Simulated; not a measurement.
# Ag2Be4, PBE: a self-consistent calculation at fixed positions

Program: an electronic-structure code (development build), plane waves with its own PAW datasets. The cell is strained, with displaced atoms. It was generated, and needn't be a real material.

## Input

Lengths are in Å, energies in eV and positions fractional. Keys for the starting density, mixing and convergence are left out.

```yaml
crystal:
  lattice:
    - [0.111387, 3.189134, 3.261017]
    - [3.246047, 0.017896, 3.354509]
    - [3.143085, 3.179663, 0.120858]
  atoms:
    - { symbol: Ag, position: [0.019459, 0.988757, 0.982431] }
    - { symbol: Ag, position: [0.253732, 0.240119, 0.255751] }
    - { symbol: Be, position: [0.626053, 0.623758, 0.619984] }
    - { symbol: Be, position: [0.136949, 0.630689, 0.617579] }
    - { symbol: Be, position: [0.623062, 0.62787, 0.121849] }
    - { symbol: Be, position: [0.616804, 0.123753, 0.64526] }
kpoints:
  mp_grid: { grid: [5, 5, 5], shift: [0.5, 0.0, 0.5] }
magnetization:
  spin_polarized: false
scf:
  occupations: { method: methfessel_paxton, width: 0.2743 }
  lower_state_search: "off"
hamiltonian:
  pseudopotentials: { kind: paw }
  xc: pbe
basis:
  ecutwfc: 420
```

## Result

- Free energy: -15551.8307 eV per cell, -2591.9718 eV per atom (its zero depends on the PAW datasets)
- Energy extrapolated to zero smearing: -15551.8302 eV per cell
- Valence electrons: 46
- k-points at the start of the run: 63
- Spin: not polarised

Electrons near each atom are the smooth valence density's integral over a sphere (radii in Å: Ag 1.40, Be 1.31). The spheres may overlap, only waves up to 11 Å⁻¹ are summed, and the values aren't ionic charges.

| Atom | Electrons |
|---|---|
| Ag 1 | 18.35 |
| Ag 2 | 18.35 |
| Be 3 | 2.13 |
| Be 4 | 2.15 |
| Be 5 | 2.15 |
| Be 6 | 2.13 |

Long-wave Fourier components of the smooth valence density, as its integral over the cell times exp(-iG·r), in electrons:

| h k l | d, Å | Re | Im |
|---|---|---|---|
| 1 1 1 | 3.774 | 12.9 | 14.1 |
| 0 1 0 | 3.746 | 14.0 | -12.0 |
| 1 0 0 | 3.603 | 12.3 | -14.7 |
| 0 0 1 | 3.589 | 12.3 | -11.2 |
| 1 1 0 | 3.242 | 0.03 | -1.21 |
| 1 0 1 | 3.175 | -0.01 | 0.65 |
| 0 1 1 | 3.134 | -0.08 | 2.01 |
| 1 2 1 | 2.333 | 20.0 | 1.92 |
| 2 1 1 | 2.278 | 19.6 | -0.80 |
| 0 1 -1 | 2.259 | 19.4 | 0.53 |
| 1 1 2 | 2.233 | 19.0 | 1.23 |
| 1 -1 0 | 2.228 | 18.9 | -2.63 |
| 1 0 -1 | 2.181 | 18.4 | -1.98 |
| 2 2 1 | 1.988 | 8.57 | -8.17 |

This state isn't known to be the ground state.
